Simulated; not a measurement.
# Se4GaAg, a composed functional: a self-consistent calculation at fixed positions

Program: an electronic-structure code (development build), plane waves with its own PAW datasets. The cell is a crystal's, with a point defect. It was generated, and needn't be a real material.

## Input

Lengths are in Å, energies in eV and positions fractional. Keys for the starting density, mixing and convergence are left out.

```yaml
crystal:
  lattice:
    - [-0.116282, 5.480479, -0.032555]
    - [5.649642, -0.116282, -0.047292]
    - [2.811283, 2.712803, -5.247481]
  atoms:
    - { symbol: Se, position: [0.369306, 0.398202, 0.747129] }
    - { symbol: Se, position: [0.614136, 0.115315, 0.261707] }
    - { symbol: Se, position: [0.848495, 0.881332, 0.758371] }
    - { symbol: Se, position: [0.118181, 0.572997, 0.243788] }
    - { symbol: Ga, position: [0.493019, 0.501582, 0.988908] }
    - { symbol: Ag, position: [0.997988, 0.973982, 0.03025] }
kpoints:
  mp_grid: { grid: [2, 2, 2], shift: [0, 0, 0] }
magnetization:
  spin_polarized: false
scf:
  occupations: { method: fermi_dirac, width: 0.038 }
hamiltonian:
  pseudopotentials: { kind: paw }
  xc:
    exchange: hjs_pbesol
    correlation: pbesol
    exx: { coeff: 0.153, omega: 0.219 }
total_charge: -1
basis:
  ecutwfc: 420
```

## Result

The hybrid ran on the mesh above. Its free energy and density were then corrected to a 4×4×4 mesh, by adding the change that a PBEsol run showed between the two meshes.

- Free energy: -33009.0059 eV per cell, -5501.5010 eV per atom (its zero depends on the PAW datasets)
- Valence electrons: 97
- k-points at the start of the run: 8
- Spin: not polarised

Electrons near each atom are the smooth valence density's integral over a sphere (radii in Å: Se 1.40, Ga 1.40, Ag 1.40). The spheres may overlap, only waves up to 11 Å⁻¹ are summed, and the values aren't ionic charges.

| Atom | Electrons |
|---|---|
| Se 1 | 15.11 |
| Se 2 | 14.96 |
| Se 3 | 15.06 |
| Se 4 | 15.13 |
| Ga 5 | 12.64 |
| Ag 6 | 18.38 |

Long-wave Fourier components of the smooth valence density, as its integral over the cell times exp(-iG·r), in electrons:

| h k l | d, Å | Re | Im |
|---|---|---|---|
| 0 0 1 | 5.207 | 27.2 | -2.23 |
| 0 1 1 | 4.999 | 0.46 | 1.55 |
| 0 1 0 | 4.927 | 1.86 | 0.84 |
| 1 0 1 | 4.872 | 5.16 | -5.51 |
| 1 0 0 | 4.823 | 3.38 | 0.56 |
| 1 -1 0 | 4.016 | 24.9 | 6.66 |
| 1 1 1 | 3.851 | 23.5 | 6.69 |
| 1 -1 -1 | 3.185 | 24.5 | -43.6 |
| 1 -1 1 | 3.175 | 21.2 | 41.1 |
| 1 1 2 | 3.127 | 25.8 | -44.5 |
| 1 1 0 | 3.066 | 16.2 | 45.7 |
| 0 1 2 | 2.980 | 6.17 | 0.70 |
| 1 0 2 | 2.948 | 1.23 | -7.59 |
| 0 1 -1 | 2.934 | 5.51 | 5.34 |

This state isn't known to be the ground state.
